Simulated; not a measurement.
# LiSe2, PBE: a self-consistent calculation at fixed positions

Program: an electronic-structure code (development build), plane waves with its own PAW datasets. The cell is a crystal's, with a point defect. It was generated, and needn't be a real material.

## Input

Lengths are in Å, energies in eV and positions fractional. Keys for the starting density, mixing and convergence are left out.

```yaml
crystal:
  lattice:
    - [-2.627276, -0.02071, 2.639684]
    - [2.658668, 0.002703, 2.671076]
    - [0.023413, 5.301147, -0.018006]
  atoms:
    - { symbol: Li, position: [0.025913, 0.000704, 0.012702] }
    - { symbol: Se, position: [0.005225, 0.988413, 0.514119] }
    - { symbol: Se, position: [0.509154, 0.534257, 0.977965] }
kpoints:
  mp_grid: { grid: [5, 5, 4], shift: [0.0, 0.5, 0.5] }
magnetization:
  spin_polarized: false
scf:
  occupations: { method: fermi_dirac }
  lower_state_search: "off"
hamiltonian:
  pseudopotentials: { kind: paw }
  xc: pbe
basis:
  ecutwfc: 420
```

## Result

- Free energy: -11142.4946 eV per cell, -3714.1649 eV per atom (its zero depends on the PAW datasets)
- Energy extrapolated to zero smearing: -11142.4274 eV per cell
- Valence electrons: 35
- k-points at the start of the run: 50
- Spin: not polarised

Electrons near each atom are the smooth valence density's integral over a sphere (radii in Å: Li 1.40, Se 1.40). The spheres may overlap, only waves up to 11 Å⁻¹ are summed, and the values aren't ionic charges.

| Atom | Electrons |
|---|---|
| Li 1 | 2.81 |
| Se 2 | 14.56 |
| Se 3 | 14.71 |

Long-wave Fourier components of the smooth valence density, as its integral over the cell times exp(-iG·r), in electrons:

| h k l | d, Å | Re | Im |
|---|---|---|---|
| 0 0 1 | 5.301 | 2.36 | 2.96 |
| 0 1 0 | 3.769 | 2.30 | 3.52 |
| 1 0 0 | 3.724 | 2.01 | -0.04 |
| 0 1 1 | 3.074 | -20.0 | 0.89 |
| 0 1 -1 | 3.069 | -19.2 | 2.19 |
| 1 0 -1 | 3.063 | -19.8 | 1.35 |
| 1 0 1 | 3.031 | -19.8 | -0.01 |
| 1 1 0 | 2.655 | 21.1 | -2.54 |
| 0 0 2 | 2.650 | 21.0 | 0.73 |
| 1 -1 0 | 2.643 | 21.2 | 0.22 |
| 1 1 -1 | 2.381 | 0.90 | -4.94 |
| 1 -1 -1 | 2.374 | 1.57 | 0.19 |
| 1 1 1 | 2.368 | 1.47 | -1.16 |
| 1 -1 1 | 2.357 | 1.31 | 3.98 |

This state isn't known to be the ground state.
